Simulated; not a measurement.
# Ag3Y3In3, PBE: a self-consistent calculation at fixed positions

Program: an electronic-structure code (development build), plane waves with its own PAW datasets. The cell is a known structure type with other elements put in, then strained and with its atoms displaced. It was generated, and needn't be a real material.

## Input

Lengths are in Å, energies in eV and positions fractional. Keys for the starting density, mixing and convergence are left out.

```yaml
crystal:
  lattice:
    - [4.0222, 6.783702, -0.179144]
    - [-3.92674, 6.728589, 0.103195]
    - [-0.143427, -0.022275, 3.895478]
  atoms:
    - { symbol: Ag, position: [0.343501, 0.322611, 0.979474] }
    - { symbol: Ag, position: [0.677876, 0.688693, 0.072606] }
    - { symbol: "Y", position: [0.583748, 0.405539, 0.533461] }
    - { symbol: "Y", position: [0.381912, 0.031291, 0.492085] }
    - { symbol: "Y", position: [0.987317, 0.568377, 0.464648] }
    - { symbol: Ag, position: [0.009713, 0.947065, 0.493028] }
    - { symbol: In, position: [0.237506, 0.764011, 0.011099] }
    - { symbol: In, position: [0.74555, 0.014408, 0.936319] }
    - { symbol: In, position: [0.056545, 0.200515, 0.032917] }
kpoints:
  mp_grid: { grid: [3, 3, 5], shift: [0.0, 0.0, 0.0] }
magnetization:
  spin_polarized: false
scf:
  occupations: { method: fermi_dirac }
  lower_state_search: "off"
hamiltonian:
  pseudopotentials: { kind: paw }
  xc: pbe
basis:
  ecutwfc: 420
```

## Result

- Free energy: -51113.0126 eV per cell, -5679.2236 eV per atom (its zero depends on the PAW datasets)
- Energy extrapolated to zero smearing: -51112.9320 eV per cell
- Valence electrons: 129
- k-points at the start of the run: 23
- Spin: not polarised

Electrons near each atom are the smooth valence density's integral over a sphere (radii in Å: Ag 1.40, Y 1.40, In 1.40). The spheres may overlap, only waves up to 11 Å⁻¹ are summed, and the values aren't ionic charges.

| Atom | Electrons |
|---|---|
| Ag 1 | 18.23 |
| Ag 2 | 18.17 |
| Y 3 | 8.79 |
| Y 4 | 8.93 |
| Y 5 | 8.88 |
| Ag 6 | 18.38 |
| In 7 | 11.62 |
| In 8 | 11.60 |
| In 9 | 11.62 |

Long-wave Fourier components of the smooth valence density, as its integral over the cell times exp(-iG·r), in electrons:

| h k l | d, Å | Re | Im |
|---|---|---|---|
| 1 0 0 | 6.881 | 5.87 | -4.75 |
| 0 1 0 | 6.801 | 11.2 | 2.54 |
| 1 1 0 | 6.755 | 0.68 | 5.63 |
| 1 -1 0 | 3.966 | 31.8 | -6.66 |
| 2 1 0 | 3.939 | 20.6 | -8.02 |
| 1 2 0 | 3.894 | 27.3 | 9.07 |
| 0 0 1 | 3.888 | 19.8 | -4.65 |
| 1 0 -1 | 3.488 | -16.7 | 0.70 |
| 0 1 1 | 3.461 | -0.48 | 0.07 |
| 2 0 0 | 3.441 | -1.23 | -5.34 |
| 0 2 0 | 3.401 | -2.76 | 3.52 |
| 1 1 -1 | 3.385 | -4.31 | -5.97 |
| 2 2 0 | 3.378 | 8.24 | 12.7 |
| 1 1 1 | 3.354 | -25.5 | 4.01 |

This state isn't known to be the ground state.
